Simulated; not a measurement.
# Pd3Gd, BLYP: a self-consistent calculation at fixed positions

Program: an electronic-structure code (development build), plane waves with its own PAW datasets. The cell is a slab in vacuum. It was generated, and needn't be a real material.

## Input

Lengths are in Å, energies in eV and positions fractional. Keys for the starting density, mixing and convergence are left out.

```yaml
crystal:
  lattice:
    - [3.998198, 0.0, 0.0]
    - [0.152819, 4.144813, 0.0]
    - [0.0, 0.0, 19.39734082]
  atoms:
    - { symbol: Pd, position: [0.986768, 0.445333, 0.55002569] }
    - { symbol: Pd, position: [0.448239, 0.977849, 0.56179561] }
    - { symbol: Pd, position: [0.488626, 0.573137, 0.45498877] }
    - { symbol: Gd, position: [0.974304, 0.982426, 0.4382044] }
kpoints:
  mp_grid: { grid: [5, 4, 1], shift: [0.0, 0.0, 0.0] }
magnetization:
  spin_polarized: false
scf:
  occupations: { method: fermi_dirac }
  lower_state_search: "off"
hamiltonian:
  pseudopotentials: { kind: paw }
  xc: blyp
efield:
  axis: 3
  dipole_correction: true
  amplitude: -0.292
basis:
  ecutwfc: 420
```

## Result

- Free energy: -30310.1936 eV per cell, -7577.5484 eV per atom (its zero depends on the PAW datasets)
- Energy extrapolated to zero smearing: -30309.9856 eV per cell
- Valence electrons: 72
- k-points at the start of the run: 11
- Spin: not polarised

Electrons near each atom are the smooth valence density's integral over a sphere (radii in Å: Pd 1.40, Gd 1.40). The spheres may overlap, only waves up to 11 Å⁻¹ are summed, and the values aren't ionic charges.

| Atom | Electrons |
|---|---|
| Pd 1 | 17.19 |
| Pd 2 | 17.13 |
| Pd 3 | 17.40 |
| Gd 4 | 15.94 |

Long-wave Fourier components of the smooth valence density, as its integral over the cell times exp(-iG·r), in electrons:

| h k l | d, Å | Re | Im |
|---|---|---|---|
| 0 0 1 | 19.397 | -66.9 | 0.66 |
| 0 0 2 | 9.699 | 52.8 | -1.22 |
| 0 0 3 | 6.466 | -33.0 | 1.55 |
| 0 0 4 | 4.849 | 11.8 | -1.51 |
| 0 1 0 | 4.145 | 0.88 | 4.98 |
| 0 1 1 | 4.053 | 2.97 | -4.75 |
| 0 1 -1 | 4.053 | -3.08 | -4.55 |
| 1 0 0 | 3.995 | -0.69 | -2.24 |
| 1 0 1 | 3.913 | 2.54 | 0.56 |
| 1 0 -1 | 3.913 | -1.06 | 3.56 |
| 0 0 5 | 3.880 | 7.29 | 1.07 |
| 0 1 2 | 3.811 | -7.75 | 3.89 |
| 0 1 -2 | 3.811 | 3.48 | 3.58 |
| 1 0 2 | 3.694 | -4.09 | 0.68 |

This state isn't known to be the ground state.
